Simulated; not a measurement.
# LaBRe2Ru2, r2SCAN with spin-orbit coupling: a self-consistent calculation at fixed positions

Program: an electronic-structure code (development build), plane waves with its own PAW datasets. The cell is a known structure type with other elements put in, then strained and with its atoms displaced. It was generated, and needn't be a real material.

## Input

Lengths are in Å, energies in eV and positions fractional. Keys for the starting density, mixing and convergence are left out.

```yaml
crystal:
  lattice:
    - [4.220444, 0.006622, -0.006581]
    - [0.006622, 4.181442, -0.023183]
    - [-0.008849, -0.031172, 5.590236]
  atoms:
    - { symbol: La, position: [0.028055, 0.006954, 0.512859] }
    - { symbol: B, position: [0.996341, 0.982465, 0.003463] }
    - { symbol: Re, position: [0.486568, 0.509228, 0.237218], spin: 2, spin_axis: [1.0, 0.00157, -0.00156] }
    - { symbol: Re, position: [0.475141, 0.507915, 0.742311], spin: 2, spin_axis: [1.0, 0.00157, -0.00156] }
    - { symbol: Ru, position: [0.989931, 0.493792, 0.99342], spin: 2, spin_axis: [1.0, 0.00157, -0.00156] }
    - { symbol: Ru, position: [0.483873, 0.98914, 0.005767], spin: 2, spin_axis: [1.0, 0.00157, -0.00156] }
kpoints:
  mp_grid: { grid: [4, 4, 3], shift: [0.0, 0.0, 0.5] }
magnetization:
  noncollinear: true
  spin_orbit: true
scf:
  occupations: { method: fermi_dirac }
hamiltonian:
  pseudopotentials: { kind: paw_fr }
  xc: r2scan
basis:
  ecutwfc: 500
```

## Result

- Free energy: -39885.3920 eV per cell, -6647.5653 eV per atom (its zero depends on the PAW datasets)
- Energy extrapolated to zero smearing: -39885.3120 eV per cell
- Valence electrons: 76
- k-points at the start of the run: 48
- Spin: spinor wavefunctions
- Total spin moment of the cell: about (0.2, 0.0, 0.0) μB

Electrons near each atom are the smooth valence density's integral over a sphere (radii in Å: La 1.40, B 1.15, Re 1.40, Ru 1.40). The spheres may overlap, only waves up to 11 Å⁻¹ are summed, and the values aren't ionic charges. The spin moments are the program's own, under a smooth weight round each atom that overlaps its neighbours', so an atom can show some of a neighbour's spin and they needn't add up to the total.

| Atom | Electrons | Spin moment (x, y, z), μB |
|---|---|---|
| La 1 | 8.28 | 0.01, 0.00, 0.00 |
| B 2 | 3.17 | -0.01, 0.00, 0.00 |
| Re 3 | 13.92 | -0.67, 0.00, 0.00 |
| Re 4 | 13.87 | 0.78, 0.00, 0.00 |
| Ru 5 | 15.79 | 0.01, 0.00, 0.00 |
| Ru 6 | 15.82 | 0.06, 0.00, 0.00 |

Long-wave Fourier components of the smooth valence density, as its integral over the cell times exp(-iG·r), in electrons:

| h k l | d, Å | Re | Im |
|---|---|---|---|
| 0 0 1 | 5.590 | 22.1 | 0.70 |
| 1 0 0 | 4.220 | -13.4 | -4.18 |
| 0 1 0 | 4.181 | -13.4 | 1.48 |
| 1 0 -1 | 3.373 | -3.98 | -0.75 |
| 0 1 -1 | 3.366 | -3.57 | 1.23 |
| 1 0 1 | 3.363 | -2.62 | 1.72 |
| 0 1 1 | 3.330 | -3.23 | 0.23 |
| 1 1 0 | 2.975 | 2.39 | -2.20 |
| 1 -1 0 | 2.966 | 2.03 | 1.65 |
| 0 0 2 | 2.795 | 7.55 | -2.49 |
| 1 1 -1 | 2.637 | -17.9 | -1.68 |
| 1 -1 1 | 2.626 | -19.0 | -0.06 |
| 1 1 1 | 2.615 | -18.8 | -1.35 |
| 1 -1 -1 | 2.614 | -18.0 | -0.31 |

This state isn't known to be the ground state.
